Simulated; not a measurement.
# F4Ni2, r2SCAN: a self-consistent calculation at fixed positions

Program: an electronic-structure code (development build), plane waves with its own PAW datasets. The cell is a known structure type with other elements put in, at an estimated volume. It was generated, and needn't be a real material.

## Input

Lengths are in Å, energies in eV and positions fractional. Keys for the starting density, mixing and convergence are left out.

```yaml
crystal:
  lattice:
    - [0.0, 3.148911, 3.148911]
    - [3.148911, 0.0, 3.148911]
    - [3.148911, 3.148911, 0.0]
  atoms:
    - { symbol: F, position: [0.625, 0.625, 0.625] }
    - { symbol: F, position: [0.125, 0.625, 0.625] }
    - { symbol: F, position: [0.625, 0.625, 0.125] }
    - { symbol: F, position: [0.625, 0.125, 0.625] }
    - { symbol: Ni, position: [0.0, 0.0, 0.0] }
    - { symbol: Ni, position: [0.25, 0.25, 0.25] }
kpoints:
  mp_grid: { grid: [5, 5, 5], shift: [0.0, 0.0, 0.0] }
magnetization:
  spin_polarized: false
scf:
  occupations: { method: fermi_dirac }
  lower_state_search: "off"
hamiltonian:
  pseudopotentials: { kind: paw }
  xc: r2scan
basis:
  ecutwfc: 500
```

## Result

- Free energy: -14916.9665 eV per cell, -2486.1611 eV per atom (its zero depends on the PAW datasets)
- Energy extrapolated to zero smearing: -14916.6880 eV per cell
- Valence electrons: 64
- k-points at the start of the run: 10
- Spin: not polarised

Electrons near each atom are the smooth valence density's integral over a sphere (radii in Å: F 0.96, Ni 1.38). The spheres may overlap, only waves up to 11 Å⁻¹ are summed, and the values aren't ionic charges.

| Atom | Electrons |
|---|---|
| F 1 | 6.57 |
| F 2 | 6.57 |
| F 3 | 6.57 |
| F 4 | 6.57 |
| Ni 5 | 16.74 |
| Ni 6 | 16.74 |

Long-wave Fourier components of the smooth valence density, as its integral over the cell times exp(-iG·r), in electrons:

| h k l | d, Å | Re | Im |
|---|---|---|---|
| 1 1 1 | 3.636 | 6.14 | 6.14 |
| 0 0 1 | 3.636 | 6.14 | -6.14 |
| 0 1 0 | 3.636 | 6.14 | -6.14 |
| 1 0 0 | 3.636 | 6.14 | -6.14 |
| 1 2 1 | 2.227 | 22.9 | 0.00 |
| 2 1 1 | 2.227 | 22.9 | 0.00 |
| 0 1 -1 | 2.227 | 22.9 | 0.00 |
| 1 0 -1 | 2.227 | 22.9 | 0.00 |
| 1 1 2 | 2.227 | 22.9 | 0.00 |
| 1 -1 0 | 2.227 | 22.9 | 0.00 |
| 0 1 2 | 1.899 | 15.4 | 15.4 |
| 0 2 1 | 1.899 | 15.4 | 15.4 |
| 1 0 2 | 1.899 | 15.4 | 15.4 |
| 1 1 -1 | 1.899 | 15.4 | -15.4 |

This state isn't known to be the ground state.
